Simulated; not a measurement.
# Ca2Ni2Ge2H2Sr2Au2Bi2, PBE: a self-consistent calculation at fixed positions

Program: an electronic-structure code (development build), plane waves with its own PAW datasets. The cell is a stack of two films. It was generated, and needn't be a real material.

## Input

Lengths are in Å, energies in eV and positions fractional. Keys for the starting density, mixing and convergence are left out.

```yaml
crystal:
  lattice:
    - [8.846794, -0.389775, -0.081764]
    - [0.389645, 4.313782, 0.082842]
    - [-0.077307, 0.170355, 8.548152]
  atoms:
    - { symbol: Ca, position: [0.526094, 0.553053, 0.282199] }
    - { symbol: Ca, position: [0.234706, 0.025009, 0.10903] }
    - { symbol: Ni, position: [0.858342, 0.050595, 0.285209] }
    - { symbol: Ni, position: [0.865622, 0.564629, 0.086731] }
    - { symbol: Ge, position: [0.067228, 0.540065, 0.293771] }
    - { symbol: Ge, position: [0.704948, 0.0306, 0.073656] }
    - { symbol: H, position: [0.375918, 0.05664, 0.278474] }
    - { symbol: H, position: [0.356407, 0.561748, 0.084752] }
    - { symbol: Sr, position: [0.500986, 0.142268, 0.609929] }
    - { symbol: Sr, position: [0.971353, 0.369629, 0.529544] }
    - { symbol: Au, position: [0.231761, 0.729556, 0.54973] }
    - { symbol: Au, position: [0.837187, 0.934224, 0.812115] }
    - { symbol: Bi, position: [0.083792, 0.305964, 0.872017] }
    - { symbol: Bi, position: [0.548745, 0.575187, 0.778564] }
kpoints:
  mp_grid: { grid: [2, 4, 2], shift: [0.5, 0.0, 0.0] }
magnetization:
  spin_polarized: false
scf:
  occupations: { method: cold, width: 0.0183 }
  lower_state_search: "off"
hamiltonian:
  pseudopotentials: { kind: paw }
  xc: pbe
basis:
  ecutwfc: 420
```

## Result

- Free energy: -82110.3632 eV per cell, -5865.0259 eV per atom (its zero depends on the PAW datasets)
- Energy extrapolated to zero smearing: -82110.3626 eV per cell
- Valence electrons: 174
- k-points at the start of the run: 8
- Spin: not polarised

Electrons near each atom are the smooth valence density's integral over a sphere (radii in Å: Ca 1.40, Ni 1.38, Ge 1.40, H 0.66, Sr 1.40, Au 1.40, Bi 1.40). The spheres may overlap, only waves up to 11 Å⁻¹ are summed, and the values aren't ionic charges.

| Atom | Electrons |
|---|---|
| Ca 1 | 8.37 |
| Ca 2 | 8.64 |
| Ni 3 | 17.43 |
| Ni 4 | 17.42 |
| Ge 5 | 13.03 |
| Ge 6 | 12.94 |
| H 7 | 0.65 |
| H 8 | 0.62 |
| Sr 9 | 8.41 |
| Sr 10 | 8.36 |
| Au 11 | 17.80 |
| Au 12 | 17.82 |
| Bi 13 | 12.92 |
| Bi 14 | 13.06 |

Long-wave Fourier components of the smooth valence density, as its integral over the cell times exp(-iG·r), in electrons:

| h k l | d, Å | Re | Im |
|---|---|---|---|
| 1 0 0 | 8.845 | 31.5 | 21.1 |
| 0 0 1 | 8.542 | 11.4 | -7.99 |
| 1 0 -1 | 6.210 | 1.14 | 45.1 |
| 1 0 1 | 6.081 | 15.0 | 13.0 |
| 2 0 0 | 4.422 | -2.10 | 10.7 |
| 0 1 0 | 4.324 | -0.96 | 8.97 |
| 0 0 2 | 4.271 | -17.1 | -7.59 |
| 2 0 -1 | 3.961 | -23.6 | -0.39 |
| 1 1 0 | 3.958 | 3.02 | 13.3 |
| 0 1 1 | 3.920 | 4.96 | -4.53 |
| 2 0 1 | 3.894 | -1.15 | 10.9 |
| 1 0 -2 | 3.878 | 5.22 | -32.3 |
| 1 -1 0 | 3.815 | -6.67 | 24.6 |
| 1 0 2 | 3.815 | -2.66 | -5.73 |

This state isn't known to be the ground state.
